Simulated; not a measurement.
# NdB2Ru3S4Cl4Nb2, PBE: a self-consistent calculation at fixed positions

Program: an electronic-structure code (development build), plane waves with its own PAW datasets. The cell is a stack of two films. It was generated, and needn't be a real material.

## Input

Lengths are in Å, energies in eV and positions fractional. Keys for the starting density, mixing and convergence are left out.

```yaml
crystal:
  lattice:
    - [6.427742, -0.024141, -0.029182]
    - [-2.867528, 5.373809, 0.017268]
    - [-0.0438, 0.007797, 9.675317]
  atoms:
    - { symbol: Nd, position: [0.284628, 0.38003, 0.033551] }
    - { symbol: B, position: [0.78435, 0.146334, 0.200195] }
    - { symbol: B, position: [0.013204, 0.743935, 0.135812] }
    - { symbol: Ru, position: [0.75087, 0.380915, 0.047233] }
    - { symbol: Ru, position: [0.751858, 0.911097, 0.046273] }
    - { symbol: Ru, position: [0.371612, 0.947156, 0.173453] }
    - { symbol: S, position: [0.32868, 0.731052, 0.848026] }
    - { symbol: S, position: [0.338132, 0.73999, 0.379671] }
    - { symbol: Cl, position: [0.411812, 0.294868, 0.805059] }
    - { symbol: Cl, position: [0.778699, 0.307365, 0.452188] }
    - { symbol: Cl, position: [0.202692, 0.158964, 0.449308] }
    - { symbol: Cl, position: [0.846758, 0.200635, 0.777383] }
    - { symbol: Nb, position: [0.212262, 0.488428, 0.649516] }
    - { symbol: Nb, position: [0.462614, 0.023473, 0.613376] }
    - { symbol: S, position: [0.067013, 0.804453, 0.752394] }
    - { symbol: S, position: [0.604422, 0.736174, 0.505709] }
kpoints:
  mp_grid: { grid: [3, 4, 2], shift: [0.5, 0.5, 0.5] }
magnetization:
  spin_polarized: false
scf:
  occupations: { method: fermi_dirac }
  lower_state_search: "off"
hamiltonian:
  pseudopotentials: { kind: paw }
  xc: pbe
basis:
  ecutwfc: 420
```

## Result

- Free energy: -42308.7192 eV per cell, -2644.2950 eV per atom (its zero depends on the PAW datasets)
- Energy extrapolated to zero smearing: -42308.2928 eV per cell
- Valence electrons: 146
- k-points at the start of the run: 12
- Spin: not polarised

Electrons near each atom are the smooth valence density's integral over a sphere (radii in Å: Nd 1.40, B 1.15, Ru 1.40, S 1.32, Cl 1.28, Nb 1.40). The spheres may overlap, only waves up to 11 Å⁻¹ are summed, and the values aren't ionic charges.

| Atom | Electrons |
|---|---|
| Nd 1 | 11.58 |
| B 2 | 2.66 |
| B 3 | 2.52 |
| Ru 4 | 15.01 |
| Ru 5 | 14.98 |
| Ru 6 | 15.14 |
| S 7 | 5.58 |
| S 8 | 5.45 |
| Cl 9 | 6.37 |
| Cl 10 | 6.19 |
| Cl 11 | 6.17 |
| Cl 12 | 6.26 |
| Nb 13 | 11.30 |
| Nb 14 | 11.20 |
| S 15 | 5.33 |
| S 16 | 5.38 |

Long-wave Fourier components of the smooth valence density, as its integral over the cell times exp(-iG·r), in electrons:

| h k l | d, Å | Re | Im |
|---|---|---|---|
| 0 0 1 | 9.675 | 19.6 | 2.85 |
| 1 0 0 | 5.659 | -19.4 | -8.83 |
| 1 -1 0 | 5.364 | -22.3 | 9.26 |
| 0 1 0 | 5.363 | 9.30 | -9.11 |
| 1 0 -1 | 4.901 | -7.08 | 12.7 |
| 1 0 1 | 4.870 | 10.8 | 19.9 |
| 0 0 2 | 4.838 | 18.2 | -32.1 |
| 1 -1 -1 | 4.708 | 13.4 | -4.60 |
| 0 1 1 | 4.694 | 3.21 | -13.9 |
| 0 1 -1 | 4.688 | -7.24 | 8.72 |
| 1 -1 1 | 4.675 | -0.47 | 1.71 |
| 1 0 -2 | 3.690 | -2.89 | 12.0 |
| 1 0 2 | 3.664 | -2.09 | 27.5 |
| 1 -1 -2 | 3.608 | 13.4 | -4.63 |

This state isn't known to be the ground state.
